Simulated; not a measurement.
# MnPt, PBE0: a self-consistent calculation at fixed positions

Program: an electronic-structure code (development build), plane waves with its own PAW datasets. The cell is strained, with displaced atoms. It was generated, and needn't be a real material.

## Input

Lengths are in Å, energies in eV and positions fractional. Keys for the starting density, mixing and convergence are left out.

```yaml
crystal:
  lattice:
    - [2.783611, 0.028866, 0.001794]
    - [0.028866, 2.742352, -0.003562]
    - [0.002329, -0.004624, 3.445688]
  atoms:
    - { symbol: Mn, position: [0.999073, 0.02328, 0.003712], spin: 4.5 }
    - { symbol: Pt, position: [0.512424, 0.514362, 0.515607] }
kpoints:
  mp_grid: { grid: [4, 4, 3], shift: [0, 0, 0] }
magnetization:
  spin_polarized: true
scf:
  occupations: { method: fermi_dirac }
hamiltonian:
  pseudopotentials: { kind: paw }
  xc: pbe0
basis:
  ecutwfc: 420
```

## Result

The hybrid ran on the mesh above. Its free energy and density were then corrected to a 6×7×5 mesh, by adding the change that a PBE run showed between the two meshes.

- Free energy: -16421.5907 eV per cell, -8210.7953 eV per atom (its zero depends on the PAW datasets)
- Valence electrons: 33
- k-points at the start of the run: 26
- Spin: collinear
- Total spin moment of the cell: about 5.1 μB

Electrons near each atom are the smooth valence density's integral over a sphere (radii in Å: Mn 1.40, Pt 1.40). The spheres may overlap, only waves up to 11 Å⁻¹ are summed, and the values aren't ionic charges. The spin moments are the program's own, from other spheres that don't overlap.

| Atom | Electrons | Spin moment, μB |
|---|---|---|
| Mn 1 | 14.73 | 4.08 |
| Pt 2 | 17.44 | 0.43 |

Long-wave Fourier components of the smooth valence density, as its integral over the cell times exp(-iG·r), in electrons:

| h k l | d, Å | Re | Im |
|---|---|---|---|
| 0 0 1 | 3.446 | -1.00 | 0.94 |
| 1 0 0 | 2.783 | -0.16 | 0.85 |
| 0 1 0 | 2.742 | -0.18 | -0.54 |
| 1 0 1 | 2.167 | 15.2 | -1.41 |
| 1 0 -1 | 2.164 | 15.3 | 0.38 |
| 0 1 -1 | 2.148 | 15.2 | -0.93 |
| 0 1 1 | 2.143 | 14.9 | -2.70 |
| 1 1 0 | 1.974 | 13.5 | -2.08 |
| 1 -1 0 | 1.933 | 13.2 | 1.17 |
| 0 0 2 | 1.723 | 10.9 | -1.20 |
| 1 1 -1 | 1.714 | 1.67 | -0.41 |
| 1 1 1 | 1.712 | 1.78 | 0.19 |
| 1 -1 1 | 1.688 | 1.71 | 1.18 |
| 1 -1 -1 | 1.684 | 1.68 | 0.59 |

This state isn't known to be the ground state.
